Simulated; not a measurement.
# Cr4Pb2Yb4, r2SCAN +U: a self-consistent calculation at fixed positions

Program: an electronic-structure code (development build), plane waves with its own PAW datasets. The cell is a known structure type with other elements put in, at an estimated volume. It was generated, and needn't be a real material.

## Input

Lengths are in Å, energies in eV and positions fractional. Keys for the starting density, mixing and convergence are left out.

```yaml
crystal:
  lattice:
    - [7.42449358, 0.0, 0.0]
    - [0.0, 7.42449358, 0.0]
    - [0.0, 0.0, 3.67316878]
  atoms:
    - { symbol: Cr, position: [0.3767, 0.8767, 0.0] }
    - { symbol: Cr, position: [0.1233, 0.3767, 0.0] }
    - { symbol: Cr, position: [0.6233, 0.1233, 0.0] }
    - { symbol: Cr, position: [0.8767, 0.6233, 0.0] }
    - { symbol: Pb, position: [0.0, 0.0, 0.0] }
    - { symbol: Pb, position: [0.5, 0.5, 0.0] }
    - { symbol: Yb, position: [0.1778, 0.6778, 0.5] }
    - { symbol: Yb, position: [0.3222, 0.1778, 0.5] }
    - { symbol: Yb, position: [0.8222, 0.3222, 0.5] }
    - { symbol: Yb, position: [0.6778, 0.8222, 0.5] }
kpoints:
  mp_grid: { grid: [3, 3, 5], shift: [0.5, 0.5, 0.0] }
magnetization:
  spin_polarized: true
scf:
  occupations: { method: fermi_dirac, width: 0.0745 }
hamiltonian:
  pseudopotentials: { kind: paw }
  xc: r2scan
  hubbard:
    projectors: all-electron-ortho-atomic
    sites:
      - { species: Cr, l: d, u_eff: 1.27 }
      - { species: Yb, l: f, u_eff: 6.11 }
basis:
  ecutwfc: 500
```

## Result

- Free energy: -92589.1259 eV per cell, -9258.9126 eV per atom (its zero depends on the PAW datasets)
- Energy extrapolated to zero smearing: -92589.0764 eV per cell
- Valence electrons: 180
- k-points at the start of the run: 23 (the crystal's symmetry wasn't imposed)
- Spin: collinear
- Total spin moment of the cell: about 0.0 μB

Electrons near each atom are the smooth valence density's integral over a sphere (radii in Å: Cr 1.40, Pb 1.40, Yb 1.40). The spheres may overlap, only waves up to 11 Å⁻¹ are summed, and the values aren't ionic charges. The spin moments are the program's own, from other spheres that don't overlap.

| Atom | Electrons | Spin moment, μB |
|---|---|---|
| Cr 1 | 13.31 | -3.68 |
| Cr 2 | 13.31 | -3.68 |
| Cr 3 | 13.31 | 3.68 |
| Cr 4 | 13.31 | 3.68 |
| Pb 5 | 12.27 | 0.00 |
| Pb 6 | 12.27 | 0.00 |
| Yb 7 | 22.35 | -0.03 |
| Yb 8 | 22.35 | -0.03 |
| Yb 9 | 22.35 | 0.03 |
| Yb 10 | 22.35 | 0.03 |

Long-wave Fourier components of the smooth valence density, as its integral over the cell times exp(-iG·r), in electrons:

| h k l | d, Å | Re | Im |
|---|---|---|---|
| 1 1 0 | 5.250 | -18.4 | 0.00 |
| 1 -1 0 | 5.250 | -18.4 | 0.00 |
| 0 2 0 | 3.712 | -26.1 | 0.00 |
| 2 0 0 | 3.712 | -26.1 | 0.00 |
| 0 0 1 | 3.673 | -13.1 | 0.00 |
| 1 2 0 | 3.320 | -21.5 | 0.00 |
| 1 -2 0 | 3.320 | 21.5 | 0.00 |
| 2 1 0 | 3.320 | 21.5 | 0.00 |
| 2 -1 0 | 3.320 | -21.5 | 0.00 |
| 1 1 1 | 3.010 | 8.57 | 0.00 |
| 1 1 -1 | 3.010 | 8.57 | 0.00 |
| 1 -1 1 | 3.010 | 8.57 | 0.00 |
| 1 -1 -1 | 3.010 | 8.57 | 0.00 |
| 2 2 0 | 2.625 | 36.0 | 0.00 |

This state isn't known to be the ground state.
